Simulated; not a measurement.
# ZrB, PBE: a self-consistent calculation at fixed positions

Program: an electronic-structure code (development build), plane waves with its own PAW datasets. The cell is a known structure type with other elements put in, at an estimated volume. It was generated, and needn't be a real material.

## Input

Lengths are in Å, energies in eV and positions fractional. Keys for the starting density, mixing and convergence are left out.

```yaml
crystal:
  lattice:
    - [2.969049, 0.0, 0.0]
    - [0.0, 2.969049, 0.0]
    - [0.0, 0.0, 2.969049]
  atoms:
    - { symbol: Zr, position: [0.5, 0.5, 0.5] }
    - { symbol: B, position: [0.0, 0.0, 0.0] }
kpoints:
  mp_grid: { grid: [6, 6, 6], shift: [0.5, 0.5, 0.5] }
magnetization:
  spin_polarized: false
scf:
  occupations: { method: gaussian, width: 0.0708 }
  lower_state_search: "off"
hamiltonian:
  pseudopotentials: { kind: paw }
  xc: pbe
basis:
  ecutwfc: 420
```

## Result

- Free energy: -4339.4626 eV per cell, -2169.7313 eV per atom (its zero depends on the PAW datasets)
- Energy extrapolated to zero smearing: -4339.4579 eV per cell
- Valence electrons: 15
- k-points at the start of the run: 10
- Spin: not polarised

Electrons near each atom are the smooth valence density's integral over a sphere (radii in Å: Zr 1.40, B 1.15). The spheres may overlap, only waves up to 11 Å⁻¹ are summed, and the values aren't ionic charges.

| Atom | Electrons |
|---|---|
| Zr 1 | 10.39 |
| B 2 | 2.69 |

Long-wave Fourier components of the smooth valence density, as its integral over the cell times exp(-iG·r), in electrons:

| h k l | d, Å | Re | Im |
|---|---|---|---|
| 0 0 1 | 2.969 | -4.54 | 0.00 |
| 0 1 0 | 2.969 | -4.54 | 0.00 |
| 1 0 0 | 2.969 | -4.54 | 0.00 |
| 0 1 1 | 2.099 | 4.00 | 0.00 |
| 0 1 -1 | 2.099 | 4.00 | 0.00 |
| 1 0 1 | 2.099 | 4.00 | 0.00 |
| 1 0 -1 | 2.099 | 4.00 | 0.00 |
| 1 1 0 | 2.099 | 4.00 | 0.00 |
| 1 -1 0 | 2.099 | 4.00 | 0.00 |
| 1 1 1 | 1.714 | -2.06 | 0.00 |
| 1 1 -1 | 1.714 | -2.06 | 0.00 |
| 1 -1 1 | 1.714 | -2.06 | 0.00 |
| 1 -1 -1 | 1.714 | -2.06 | 0.00 |
| 0 0 2 | 1.484 | 1.45 | 0.00 |

This state isn't known to be the ground state.
